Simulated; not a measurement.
# F6MnRb2Na, revPBE +U: a self-consistent calculation at fixed positions

Program: an electronic-structure code (development build), plane waves with its own PAW datasets. The cell is a slab in vacuum. It was generated, and needn't be a real material.

## Input

Lengths are in Å, energies in eV and positions fractional. Keys for the starting density, mixing and convergence are left out.

```yaml
crystal:
  lattice:
    - [8.241635, 0.0, 0.0]
    - [-3.447046, 9.639645, 0.0]
    - [0.0, 0.0, 18.19716239]
  atoms:
    - { symbol: F, position: [0.20237, 0.616548, 0.47091385] }
    - { symbol: F, position: [0.671173, 0.598309, 0.48495116] }
    - { symbol: Mn, position: [0.902648, 0.095759, 0.4671058] }
    - { symbol: Rb, position: [0.025189, 0.805786, 0.52286113] }
    - { symbol: Rb, position: [0.515061, 0.783858, 0.5262776] }
    - { symbol: F, position: [0.019386, 0.276422, 0.52006266] }
    - { symbol: F, position: [0.711022, 0.109714, 0.47342076] }
    - { symbol: F, position: [0.516617, 0.304282, 0.53289421] }
    - { symbol: F, position: [0.153761, 0.100136, 0.47354483] }
    - { symbol: Na, position: [0.413544, 0.092639, 0.47029817] }
kpoints:
  mp_grid: { grid: [3, 2, 1], shift: [0.0, 0.5, 0.0] }
magnetization:
  spin_polarized: false
scf:
  occupations: { method: fermi_dirac, width: 0.051 }
  lower_state_search: "off"
hamiltonian:
  pseudopotentials: { kind: paw }
  xc: revpbe
  hubbard:
    projectors: all-electron-ortho-atomic
    sites: [{ species: Mn, l: d, u_eff: 5.56 }]
efield:
  axis: 3
  dipole_correction: true
basis:
  ecutwfc: 420
```

## Result

- Free energy: -16788.0613 eV per cell, -1678.8061 eV per atom (its zero depends on the PAW datasets)
- Energy extrapolated to zero smearing: -16787.9827 eV per cell
- Valence electrons: 84
- k-points at the start of the run: 3
- Spin: not polarised

Electrons near each atom are the smooth valence density's integral over a sphere (radii in Å: F 0.96, Mn 1.40, Rb 1.40, Na 1.40). The spheres may overlap, only waves up to 11 Å⁻¹ are summed, and the values aren't ionic charges.

| Atom | Electrons |
|---|---|
| F 1 | 6.58 |
| F 2 | 6.56 |
| Mn 3 | 15.01 |
| Rb 4 | 7.44 |
| Rb 5 | 7.45 |
| F 6 | 6.57 |
| F 7 | 6.82 |
| F 8 | 6.51 |
| F 9 | 6.67 |
| Na 10 | 8.24 |

Eigenvalues of the Hubbard occupation matrices (for one spin):

- Mn 3 3d: 0.06 0.15 0.46 0.99 1.00

Long-wave Fourier components of the smooth valence density, as the integral over the cell of the density times exp(-iG·r), in electrons:

| h k l | d, Å | Re | Im |
|---|---|---|---|
| 0 0 1 | 18.197 | -81.8 | -3.97 |
| 0 1 0 | 9.640 | 18.8 | -10.9 |
| 0 0 2 | 9.099 | 75.7 | 7.72 |
| 0 1 1 | 8.518 | -20.7 | 6.81 |
| 0 1 -1 | 8.518 | -15.8 | 14.5 |
| 1 0 0 | 7.760 | 5.12 | 3.42 |
| 1 -1 0 | 7.379 | 4.51 | 7.88 |
| 1 0 1 | 7.138 | -4.70 | -5.51 |
| 1 0 -1 | 7.138 | -5.31 | -1.20 |
| 1 -1 1 | 6.838 | -2.19 | -7.26 |
| 1 -1 -1 | 6.838 | -6.67 | -8.01 |
| 0 1 2 | 6.617 | 21.2 | -2.59 |
| 0 1 -2 | 6.617 | 12.0 | -17.3 |
| 0 0 3 | 6.066 | -66.4 | -11.0 |

This state isn't known to be the ground state. Spin polarisation was switched off, and a magnetic state may lie much lower.
